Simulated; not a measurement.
# F6FeIn, r2SCAN with spin-orbit coupling: a self-consistent calculation at fixed positions

Program: an electronic-structure code (development build), plane waves with its own PAW datasets. The cell is a known structure type with other elements put in, then strained and with its atoms displaced. It was generated, and needn't be a real material.

## Input

Lengths are in Å, energies in eV and positions fractional. Keys for the starting density, mixing and convergence are left out.

```yaml
crystal:
  lattice:
    - [5.435644, 0.008352, 0.003765]
    - [-2.710589, 4.655772, 0.02174]
    - [-2.712062, 1.573404, 4.830851]
  atoms:
    - { symbol: F, position: [0.415999, 0.981227, 0.245484] }
    - { symbol: F, position: [0.021385, 0.192988, 0.255519] }
    - { symbol: F, position: [0.796259, 0.573888, 0.238832] }
    - { symbol: F, position: [0.574751, 0.019512, 0.762754] }
    - { symbol: F, position: [0.995248, 0.799188, 0.760368] }
    - { symbol: F, position: [0.188819, 0.42276, 0.745749] }
    - { symbol: Fe, position: [0.501304, 0.498711, 0.501103], spin: 4, spin_axis: [0.10571, 0.90491, 0.41227] }
    - { symbol: In, position: [0.019121, 0.010647, 0.994574] }
kpoints:
  mp_grid: { grid: [4, 4, 4], shift: [0.0, 0.0, 0.5] }
magnetization:
  noncollinear: true
  spin_orbit: true
scf:
  occupations: { method: fermi_dirac, width: 0.0814 }
hamiltonian:
  pseudopotentials: { kind: paw_fr }
  xc: r2scan
total_charge: 1
basis:
  ecutwfc: 500
```

## Result

- Free energy: -14944.0144 eV per cell, -1868.0018 eV per atom (its zero depends on the PAW datasets)
- Energy extrapolated to zero smearing: -14943.9423 eV per cell
- Valence electrons: 70
- k-points at the start of the run: 64
- Spin: spinor wavefunctions
- Total spin moment of the cell: about (0.6, 5.4, 2.5) μB

Electrons near each atom are the smooth valence density's integral over a sphere (radii in Å: F 0.96, Fe 1.40, In 1.40). The spheres may overlap, only waves up to 11 Å⁻¹ are summed, and the values aren't ionic charges. The spin moments are the program's own, under a smooth weight round each atom that overlaps its neighbours', so an atom can show some of a neighbour's spin and they needn't add up to the total.

| Atom | Electrons | Spin moment (x, y, z), μB |
|---|---|---|
| F 1 | 6.63 | 0.02, 0.20, 0.09 |
| F 2 | 6.55 | 0.04, 0.30, 0.14 |
| F 3 | 6.55 | 0.03, 0.29, 0.13 |
| F 4 | 6.56 | 0.03, 0.28, 0.13 |
| F 5 | 6.58 | 0.03, 0.27, 0.12 |
| F 6 | 6.62 | 0.02, 0.20, 0.09 |
| Fe 7 | 13.94 | 0.43, 3.70, 1.69 |
| In 8 | 11.58 | 0.00, 0.03, 0.01 |

Long-wave Fourier components of the smooth valence density, as its integral over the cell times exp(-iG·r), in electrons:

| h k l | d, Å | Re | Im |
|---|---|---|---|
| 0 0 1 | 4.825 | -2.10 | 0.42 |
| 1 0 0 | 4.480 | 2.31 | -1.85 |
| 1 -1 -1 | 4.466 | 1.83 | -0.34 |
| 0 1 0 | 4.423 | 2.16 | -0.80 |
| 0 1 1 | 3.936 | 17.1 | 0.24 |
| 1 0 -1 | 3.931 | 16.0 | -1.11 |
| 1 -1 0 | 3.928 | 16.3 | -1.35 |
| 1 0 1 | 2.876 | 21.7 | 0.28 |
| 1 -1 -2 | 2.870 | 22.5 | -0.11 |
| 0 1 -1 | 2.844 | 22.1 | 0.42 |
| 2 -1 -1 | 2.718 | 3.01 | -1.50 |
| 1 1 0 | 2.701 | 3.92 | -1.98 |
| 1 -2 -1 | 2.693 | 3.75 | 0.34 |
| 0 1 2 | 2.470 | -7.67 | 1.74 |

This state isn't known to be the ground state.
